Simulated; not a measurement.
# Sn2K6, a composed functional: a self-consistent calculation at fixed positions

Program: an electronic-structure code (development build), plane waves with its own PAW datasets. The cell is a known structure type with other elements put in, at an estimated volume. It was generated, and needn't be a real material.

## Input

Lengths are in Å, energies in eV and positions fractional. Keys for the starting density, mixing and convergence are left out.

```yaml
crystal:
  lattice:
    - [3.550787, 6.1383, 0.0]
    - [3.550787, -6.1383, 0.0]
    - [2.326293, 0.0, -6.565242]
  atoms:
    - { symbol: Sn, position: [0.16643, 0.83357, 0.5] }
    - { symbol: Sn, position: [0.83357, 0.16643, 0.5] }
    - { symbol: K, position: [0.57835, 0.93139, 0.2605] }
    - { symbol: K, position: [0.06861, 0.42165, 0.7395] }
    - { symbol: K, position: [0.42165, 0.06861, 0.7395] }
    - { symbol: K, position: [0.93139, 0.57835, 0.2605] }
    - { symbol: K, position: [0.77688, 0.77688, 0.74341] }
    - { symbol: K, position: [0.22312, 0.22312, 0.25659] }
kpoints:
  mp_grid: { grid: [3, 3, 3], shift: [0.5, 0.5, 0.0] }
magnetization:
  spin_polarized: false
scf:
  occupations: { method: fermi_dirac }
  lower_state_search: "off"
hamiltonian:
  pseudopotentials: { kind: paw }
  xc: { exchange: { b88: 0.44, pbe: 0.56 }, correlation: pbe }
basis:
  ecutwfc: 420
```

## Result

- Free energy: -21296.6566 eV per cell, -2662.0821 eV per atom (its zero depends on the PAW datasets)
- Energy extrapolated to zero smearing: -21296.5922 eV per cell
- Valence electrons: 82
- k-points at the start of the run: 10
- Spin: not polarised

Electrons near each atom are the smooth valence density's integral over a sphere (radii in Å: Sn 1.40, K 1.40). The spheres may overlap, only waves up to 11 Å⁻¹ are summed, and the values aren't ionic charges.

| Atom | Electrons |
|---|---|
| Sn 1 | 12.54 |
| Sn 2 | 12.54 |
| K 3 | 8.01 |
| K 4 | 8.01 |
| K 5 | 8.01 |
| K 6 | 8.01 |
| K 7 | 8.01 |
| K 8 | 8.01 |

Long-wave Fourier components of the smooth valence density, as its integral over the cell times exp(-iG·r), in electrons:

| h k l | d, Å | Re | Im |
|---|---|---|---|
| 0 0 1 | 6.565 | -27.8 | 0.00 |
| 1 -1 0 | 6.138 | -15.4 | 0.00 |
| 0 1 0 | 5.877 | 15.1 | 0.00 |
| 1 0 0 | 5.877 | 15.1 | 0.00 |
| 0 1 1 | 5.202 | -13.2 | 0.00 |
| 1 0 1 | 5.202 | -13.2 | 0.00 |
| 1 -1 1 | 4.484 | 11.3 | 0.00 |
| 1 -1 -1 | 4.484 | 11.3 | 0.00 |
| 0 1 -1 | 3.853 | -8.81 | 0.00 |
| 1 0 -1 | 3.853 | -8.81 | 0.00 |
| 1 -2 0 | 3.491 | -17.3 | 0.00 |
| 2 -1 0 | 3.491 | -17.3 | 0.00 |
| 1 1 1 | 3.491 | -19.0 | 0.00 |
| 1 1 0 | 3.347 | -14.5 | 0.00 |

This state isn't known to be the ground state.
